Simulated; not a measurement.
# Br2B2Hf2, r2SCAN: a self-consistent calculation at fixed positions

Program: an electronic-structure code (development build), plane waves with its own PAW datasets. The cell is a known structure type with other elements put in, then strained and with its atoms displaced. It was generated, and needn't be a real material.

## Input

Lengths are in Å, energies in eV and positions fractional. Keys for the starting density, mixing and convergence are left out.

```yaml
crystal:
  lattice:
    - [4.016448, -0.002534, -0.033213]
    - [-0.002192, 3.543846, 0.005371]
    - [-0.069741, 0.013038, 8.409842]
  atoms:
    - { symbol: Br, position: [0.259905, 0.249929, 0.337426] }
    - { symbol: Br, position: [0.742893, 0.749655, 0.66314] }
    - { symbol: B, position: [0.246563, 0.246409, 0.959229] }
    - { symbol: B, position: [0.747436, 0.75275, 0.039856] }
    - { symbol: Hf, position: [0.244353, 0.749085, 0.096892] }
    - { symbol: Hf, position: [0.741752, 0.252115, 0.900555] }
kpoints:
  mp_grid: { grid: [5, 5, 2], shift: [0.5, 0.0, 0.0] }
magnetization:
  spin_polarized: false
scf:
  occupations: { method: fermi_dirac }
  lower_state_search: "off"
hamiltonian:
  pseudopotentials: { kind: paw }
  xc: r2scan
basis:
  ecutwfc: 500
```

## Result

- Free energy: -37364.6283 eV per cell, -6227.4380 eV per atom (its zero depends on the PAW datasets)
- Energy extrapolated to zero smearing: -37364.5861 eV per cell
- Valence electrons: 72
- k-points at the start of the run: 26
- Spin: not polarised

Electrons near each atom are the smooth valence density's integral over a sphere (radii in Å: Br 1.40, B 1.15, Hf 1.40). The spheres may overlap, only waves up to 11 Å⁻¹ are summed, and the values aren't ionic charges.

| Atom | Electrons |
|---|---|
| Br 1 | 6.14 |
| Br 2 | 6.15 |
| B 3 | 3.39 |
| B 4 | 3.38 |
| Hf 5 | 24.74 |
| Hf 6 | 24.74 |

Long-wave Fourier components of the smooth valence density, as its integral over the cell times exp(-iG·r), in electrons:

| h k l | d, Å | Re | Im |
|---|---|---|---|
| 0 0 1 | 8.409 | 38.6 | 0.34 |
| 0 0 2 | 4.205 | 13.5 | 0.27 |
| 1 0 0 | 4.016 | -0.77 | -0.02 |
| 1 0 -1 | 3.647 | 28.0 | 0.72 |
| 1 0 1 | 3.601 | -27.8 | -1.08 |
| 0 1 0 | 3.544 | -0.30 | 0.00 |
| 0 1 1 | 3.269 | 16.0 | 0.09 |
| 0 1 -1 | 3.262 | -16.5 | 0.27 |
| 1 0 -2 | 2.928 | 26.3 | 0.89 |
| 1 0 2 | 2.880 | -26.0 | -1.95 |
| 0 0 3 | 2.803 | -1.92 | -0.23 |
| 0 1 2 | 2.714 | 35.9 | 0.38 |
| 0 1 -2 | 2.706 | -35.9 | 0.59 |
| 1 -1 0 | 2.659 | -25.2 | -1.52 |

This state isn't known to be the ground state.
